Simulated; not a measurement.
# Tl2Cl8Cs2, a composed functional: a self-consistent calculation at fixed positions

Program: an electronic-structure code (development build), plane waves with its own PAW datasets. The cell is a known structure type with other elements put in, then strained and with its atoms displaced. It was generated, and needn't be a real material.

## Input

Lengths are in Å, energies in eV and positions fractional. Keys for the starting density, mixing and convergence are left out.

```yaml
crystal:
  lattice:
    - [0.089713, 7.06441, 0.209237]
    - [6.754594, 0.089713, 0.065378]
    - [3.349457, 3.344402, -7.924687]
  atoms:
    - { symbol: Tl, position: [0.394398, 0.130071, 0.742005] }
    - { symbol: Tl, position: [0.633151, 0.889672, 0.247724] }
    - { symbol: Cl, position: [0.718405, 0.365855, 0.585288] }
    - { symbol: Cl, position: [0.867944, 0.712481, 0.069396] }
    - { symbol: Cl, position: [0.205874, 0.05177, 0.578774] }
    - { symbol: Cl, position: [0.546552, 0.22419, 0.070493] }
    - { symbol: Cl, position: [0.309699, 0.6414, 0.419557] }
    - { symbol: Cl, position: [0.111046, 0.284084, 0.922825] }
    - { symbol: Cl, position: [0.808907, 0.929292, 0.404702] }
    - { symbol: Cl, position: [0.442288, 0.773359, 0.939385] }
    - { symbol: Cs, position: [0.858406, 0.627531, 0.747624] }
    - { symbol: Cs, position: [0.152848, 0.38814, 0.238006] }
kpoints:
  mp_grid: { grid: [3, 3, 3], shift: [0.0, 0.5, 0.0] }
magnetization:
  spin_polarized: false
scf:
  occupations: { method: fermi_dirac, width: 0.1074 }
  lower_state_search: "off"
hamiltonian:
  pseudopotentials: { kind: paw }
  xc:
    exchange: { pbe: { weight: 1.0, kappa: 0.979, mu: 0.2246 } }
    correlation: pbe
basis:
  ecutwfc: 420
```

## Result

- Free energy: -42942.8369 eV per cell, -3578.5697 eV per atom (its zero depends on the PAW datasets)
- Energy extrapolated to zero smearing: -42942.8368 eV per cell
- Valence electrons: 100
- k-points at the start of the run: 14
- Spin: not polarised

Electrons near each atom are the smooth valence density's integral over a sphere (radii in Å: Tl 1.40, Cl 1.28, Cs 1.40). The spheres may overlap, only waves up to 11 Å⁻¹ are summed, and the values aren't ionic charges.

| Atom | Electrons |
|---|---|
| Tl 1 | 11.16 |
| Tl 2 | 11.31 |
| Cl 3 | 6.19 |
| Cl 4 | 6.20 |
| Cl 5 | 6.18 |
| Cl 6 | 6.21 |
| Cl 7 | 6.19 |
| Cl 8 | 6.17 |
| Cl 9 | 6.28 |
| Cl 10 | 6.19 |
| Cs 11 | 6.74 |
| Cs 12 | 6.74 |

Long-wave Fourier components of the smooth valence density, as its integral over the cell times exp(-iG·r), in electrons:

| h k l | d, Å | Re | Im |
|---|---|---|---|
| 0 0 1 | 8.051 | 1.28 | -0.48 |
| 1 0 0 | 6.603 | -9.97 | 1.34 |
| 1 0 1 | 6.327 | 6.98 | 0.47 |
| 0 1 0 | 6.266 | 8.35 | 0.38 |
| 0 1 1 | 6.188 | 9.00 | -1.42 |
| 1 1 1 | 4.940 | 2.23 | 0.68 |
| 1 -1 0 | 4.817 | 1.58 | -0.13 |
| 1 0 -1 | 4.396 | -10.8 | 0.48 |
| 1 1 0 | 4.315 | -26.1 | 1.89 |
| 0 1 -1 | 4.238 | -14.8 | 0.76 |
| 1 -1 -1 | 4.184 | -28.5 | 2.95 |
| 0 1 2 | 4.166 | -15.2 | 1.61 |
| 1 0 2 | 4.157 | 11.6 | -0.64 |
| 1 1 2 | 4.114 | 26.9 | -2.85 |

This state isn't known to be the ground state.
